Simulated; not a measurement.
# Ce2H2In2Co2, r2SCAN: a self-consistent calculation at fixed positions

Program: an electronic-structure code (development build), plane waves with its own PAW datasets. The cell is a known structure type with other elements put in, at an estimated volume. It was generated, and needn't be a real material.

## Input

Lengths are in Å, energies in eV and positions fractional. Keys for the starting density, mixing and convergence are left out.

```yaml
crystal:
  lattice:
    - [4.246129, 0.0, 0.0]
    - [0.0, 4.246129, 0.0]
    - [0.0, 0.0, 8.129656]
  atoms:
    - { symbol: Ce, position: [0.25, 0.25, 0.6709] }
    - { symbol: Ce, position: [0.75, 0.75, 0.3291] }
    - { symbol: H, position: [0.25, 0.75, 0.5] }
    - { symbol: H, position: [0.75, 0.25, 0.5] }
    - { symbol: In, position: [0.25, 0.25, 0.1643] }
    - { symbol: In, position: [0.75, 0.75, 0.8357] }
    - { symbol: Co, position: [0.75, 0.25, 0.0] }
    - { symbol: Co, position: [0.25, 0.75, 0.0] }
kpoints:
  mp_grid: { grid: [4, 4, 3], shift: [0.0, 0.0, 0.0] }
magnetization:
  spin_polarized: false
scf:
  occupations: { method: fermi_dirac }
  lower_state_search: standard
hamiltonian:
  pseudopotentials: { kind: paw }
  xc: r2scan
basis:
  ecutwfc: 500
```

## Result

- Free energy: -34699.2302 eV per cell, -4337.4038 eV per atom (its zero depends on the PAW datasets)
- Energy extrapolated to zero smearing: -34698.9988 eV per cell
- Valence electrons: 86
- k-points at the start of the run: 12
- Spin: not polarised

Electrons near each atom are the smooth valence density's integral over a sphere (radii in Å: Ce 1.40, H 0.66, In 1.40, Co 1.39). The spheres may overlap, only waves up to 11 Å⁻¹ are summed, and the values aren't ionic charges.

| Atom | Electrons |
|---|---|
| Ce 1 | 9.18 |
| Ce 2 | 9.18 |
| H 3 | 0.64 |
| H 4 | 0.64 |
| In 5 | 11.84 |
| In 6 | 11.84 |
| Co 7 | 16.67 |
| Co 8 | 16.67 |

Long-wave Fourier components of the smooth valence density, as its integral over the cell times exp(-iG·r), in electrons:

| h k l | d, Å | Re | Im |
|---|---|---|---|
| 0 0 1 | 8.130 | 33.1 | 0.00 |
| 0 0 2 | 4.065 | 13.9 | 0.00 |
| 0 1 1 | 3.764 | -4.58 | 0.00 |
| 0 1 -1 | 3.764 | 4.58 | 0.00 |
| 1 0 1 | 3.764 | -4.58 | 0.00 |
| 1 0 -1 | 3.764 | 4.58 | 0.00 |
| 1 1 0 | 3.002 | 2.59 | 0.00 |
| 1 -1 0 | 3.002 | -2.59 | 0.00 |
| 0 1 2 | 2.936 | -20.2 | 0.00 |
| 0 1 -2 | 2.936 | 20.2 | 0.00 |
| 1 0 2 | 2.936 | -20.2 | 0.00 |
| 1 0 -2 | 2.936 | 20.2 | 0.00 |
| 1 1 1 | 2.817 | 19.5 | 0.00 |
| 1 1 -1 | 2.817 | 19.5 | 0.00 |

This state isn't known to be the ground state.
